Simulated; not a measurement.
# Sb2K6, r2SCAN with spin-orbit coupling: a self-consistent calculation at fixed positions

Program: an electronic-structure code (development build), plane waves with its own PAW datasets. The cell is a known structure type with other elements put in, at an estimated volume. It was generated, and needn't be a real material.

## Input

Lengths are in Å, energies in eV and positions fractional. Keys for the starting density, mixing and convergence are left out.

```yaml
crystal:
  lattice:
    - [6.103126, 0.0, 0.0]
    - [-3.051563, 5.285467, 0.0]
    - [0.0, 0.0, 10.82265]
  atoms:
    - { symbol: Sb, position: [0.3333, 0.6667, 0.25] }
    - { symbol: Sb, position: [0.6666, 0.3333, 0.75] }
    - { symbol: K, position: [0.0, 0.0, 0.25] }
    - { symbol: K, position: [0.0, 0.0, 0.75] }
    - { symbol: K, position: [0.3333, 0.6667, 0.583] }
    - { symbol: K, position: [0.6666, 0.3333, 0.083] }
    - { symbol: K, position: [0.3333, 0.6667, 0.917] }
    - { symbol: K, position: [0.6667, 0.3334, 0.417] }
kpoints:
  mp_grid: { grid: [4, 4, 2], shift: [0.0, 0.0, 0.0] }
magnetization:
  noncollinear: true
  spin_orbit: true
scf:
  occupations: { method: methfessel_paxton, width: 0.2685 }
hamiltonian:
  pseudopotentials: { kind: paw_fr }
  xc: r2scan
basis:
  ecutwfc: 500
```

## Result

- Free energy: -22232.9494 eV per cell, -2779.1187 eV per atom (its zero depends on the PAW datasets)
- Energy extrapolated to zero smearing: -22232.9607 eV per cell
- Valence electrons: 84
- k-points at the start of the run: 20
- Spin: spinor wavefunctions, with every site's spin moment under 0.01 μB

Electrons near each atom are the smooth valence density's integral over a sphere (radii in Å: Sb 1.40, K 1.40). The spheres may overlap, only waves up to 11 Å⁻¹ are summed, and the values aren't ionic charges.

| Atom | Electrons |
|---|---|
| Sb 1 | 13.09 |
| Sb 2 | 13.09 |
| K 3 | 7.84 |
| K 4 | 7.84 |
| K 5 | 7.82 |
| K 6 | 7.82 |
| K 7 | 7.82 |
| K 8 | 7.82 |

Long-wave Fourier components of the smooth valence density, as its integral over the cell times exp(-iG·r), in electrons:

| h k l | d, Å | Re | Im |
|---|---|---|---|
| 0 0 2 | 5.411 | -25.7 | 0.00 |
| 0 1 0 | 5.285 | -12.8 | 0.00 |
| 1 0 0 | 5.285 | -12.8 | -0.01 |
| 1 -1 0 | 5.285 | -12.8 | -0.01 |
| 0 1 1 | 4.749 | 9.35 | 0.00 |
| 0 1 -1 | 4.749 | -9.34 | 0.00 |
| 1 0 1 | 4.749 | -9.34 | -0.01 |
| 1 0 -1 | 4.749 | 9.33 | 0.00 |
| 1 -1 1 | 4.749 | 9.34 | 0.00 |
| 1 -1 -1 | 4.749 | -9.34 | 0.00 |
| 0 1 2 | 3.781 | -7.56 | 0.00 |
| 0 1 -2 | 3.781 | -7.55 | 0.00 |
| 1 0 2 | 3.781 | -7.55 | 0.01 |
| 1 0 -2 | 3.781 | -7.55 | 0.00 |

This state isn't known to be the ground state.
